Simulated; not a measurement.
# Ni4O2Cd4, a composed functional: a self-consistent calculation at fixed positions

Program: an electronic-structure code (development build), plane waves with its own PAW datasets. The cell is a known structure type with other elements put in, at an estimated volume. It was generated, and needn't be a real material.

## Input

Lengths are in Å, energies in eV and positions fractional. Keys for the starting density, mixing and convergence are left out.

```yaml
crystal:
  lattice:
    - [0.0, 4.61393442, 3.58525216]
    - [0.0, -4.61393442, 3.58525216]
    - [4.66005951, 0.0, -3.58525216]
  atoms:
    - { symbol: Ni, position: [0.0, 0.0, 0.0] }
    - { symbol: Ni, position: [0.5, 0.0, 0.5] }
    - { symbol: Ni, position: [0.5, 0.0, 0.0] }
    - { symbol: Ni, position: [0.5, 0.5, 0.5] }
    - { symbol: O, position: [0.375, 0.125, 0.25] }
    - { symbol: O, position: [0.625, 0.875, 0.75] }
    - { symbol: Cd, position: [0.074, 0.824, 0.648] }
    - { symbol: Cd, position: [0.676, 0.426, 0.852] }
    - { symbol: Cd, position: [0.926, 0.176, 0.352] }
    - { symbol: Cd, position: [0.324, 0.574, 0.148] }
kpoints:
  mp_grid: { grid: [4, 4, 4], shift: [0.5, 0.5, 0.5] }
magnetization:
  spin_polarized: false
scf:
  occupations: { method: fermi_dirac, width: 0.0464 }
  lower_state_search: "off"
hamiltonian:
  pseudopotentials: { kind: paw }
  xc: { exchange: rpw86, correlation: pbe }
basis:
  ecutwfc: 420
```

## Result

- Free energy: -57811.9506 eV per cell, -5781.1951 eV per atom (its zero depends on the PAW datasets)
- Energy extrapolated to zero smearing: -57811.9352 eV per cell
- Valence electrons: 164
- k-points at the start of the run: 15
- Spin: not polarised

Electrons near each atom are the smooth valence density's integral over a sphere (radii in Å: Ni 1.38, O 0.95, Cd 1.40). The spheres may overlap, only waves up to 11 Å⁻¹ are summed, and the values aren't ionic charges.

| Atom | Electrons |
|---|---|
| Ni 1 | 18.54 |
| Ni 2 | 18.54 |
| Ni 3 | 18.54 |
| Ni 4 | 18.54 |
| O 5 | 5.76 |
| O 6 | 5.76 |
| Cd 7 | 19.08 |
| Cd 8 | 19.08 |
| Cd 9 | 19.08 |
| Cd 10 | 19.08 |

Long-wave Fourier components of the smooth valence density, as its integral over the cell times exp(-iG·r), in electrons:

| h k l | d, Å | Re | Im |
|---|---|---|---|
| 0 1 0 | 4.839 | 24.4 | 0.00 |
| 0 1 -1 | 4.839 | 24.4 | 0.00 |
| 1 0 0 | 4.839 | -24.4 | 0.00 |
| 1 0 -1 | 4.839 | 24.4 | 0.00 |
| 1 -1 1 | 3.279 | 36.5 | 0.00 |
| 1 -1 -1 | 3.279 | -36.5 | 0.00 |
| 1 1 0 | 2.842 | 33.2 | 0.00 |
| 1 1 -2 | 2.842 | -33.2 | 0.00 |
| 0 2 -1 | 2.831 | 59.9 | 0.00 |
| 2 0 -1 | 2.831 | -59.9 | 0.00 |
| 0 1 1 | 2.724 | -8.75 | 0.00 |
| 0 1 -2 | 2.724 | -8.75 | 0.00 |
| 1 0 1 | 2.724 | -8.75 | 0.00 |
| 1 0 -2 | 2.724 | 8.75 | 0.00 |

This state isn't known to be the ground state.
